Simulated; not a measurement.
# Zr2Se2Si2, LDA: a self-consistent calculation at fixed positions

Program: an electronic-structure code (development build), plane waves with its own PAW datasets. The cell is a known structure type with other elements put in, then strained and with its atoms displaced. It was generated, and needn't be a real material.

## Input

Lengths are in Å, energies in eV and positions fractional. Keys for the starting density, mixing and convergence are left out.

```yaml
crystal:
  lattice:
    - [3.782367, -0.016189, 0.007574]
    - [-0.016189, 3.70433, 0.014877]
    - [0.016749, 0.032901, 8.372036]
  atoms:
    - { symbol: Zr, position: [0.007147, 0.498767, 0.275883] }
    - { symbol: Zr, position: [0.500463, 0.031328, 0.721719] }
    - { symbol: Se, position: [0.016474, 0.541717, 0.602126] }
    - { symbol: Se, position: [0.497409, 0.944071, 0.394121] }
    - { symbol: Si, position: [0.963253, 0.008891, 0.982819] }
    - { symbol: Si, position: [0.518691, 0.483942, 0.007273] }
kpoints:
  mp_grid: { grid: [5, 5, 2], shift: [0.0, 0.5, 0.0] }
magnetization:
  spin_polarized: false
scf:
  occupations: { method: fermi_dirac, width: 0.0384 }
  lower_state_search: "off"
hamiltonian:
  pseudopotentials: { kind: paw }
  xc: lda
basis:
  ecutwfc: 420
```

## Result

- Free energy: -20144.6214 eV per cell, -3357.4369 eV per atom (its zero depends on the PAW datasets)
- Energy extrapolated to zero smearing: -20144.6191 eV per cell
- Valence electrons: 64
- k-points at the start of the run: 26
- Spin: not polarised

Electrons near each atom are the smooth valence density's integral over a sphere (radii in Å: Zr 1.40, Se 1.40, Si 1.40). The spheres may overlap, only waves up to 11 Å⁻¹ are summed, and the values aren't ionic charges.

| Atom | Electrons |
|---|---|
| Zr 1 | 10.00 |
| Zr 2 | 9.99 |
| Se 3 | 15.21 |
| Se 4 | 15.22 |
| Si 5 | 3.31 |
| Si 6 | 3.31 |

Long-wave Fourier components of the smooth valence density, as the integral over the cell of the density times exp(-iG·r), in electrons:

| h k l | d, Å | Re | Im |
|---|---|---|---|
| 0 0 1 | 8.372 | -20.8 | -0.10 |
| 0 0 2 | 4.186 | -4.30 | 0.19 |
| 1 0 0 | 3.782 | -0.11 | -1.15 |
| 0 1 0 | 3.704 | -0.46 | 5.64 |
| 1 0 1 | 3.452 | 0.20 | 2.86 |
| 1 0 -1 | 3.442 | -0.32 | 0.58 |
| 0 1 1 | 3.397 | 2.28 | -5.86 |
| 0 1 -1 | 3.377 | -1.60 | -5.35 |
| 1 0 2 | 2.812 | -0.45 | -16.0 |
| 1 0 -2 | 2.801 | 1.21 | 16.4 |
| 0 0 3 | 2.791 | 14.6 | 0.54 |
| 0 1 2 | 2.785 | -1.64 | 18.3 |
| 0 1 -2 | 2.763 | 0.85 | -13.3 |
| 1 -1 0 | 2.658 | -28.0 | 1.05 |

This state isn't known to be the ground state.
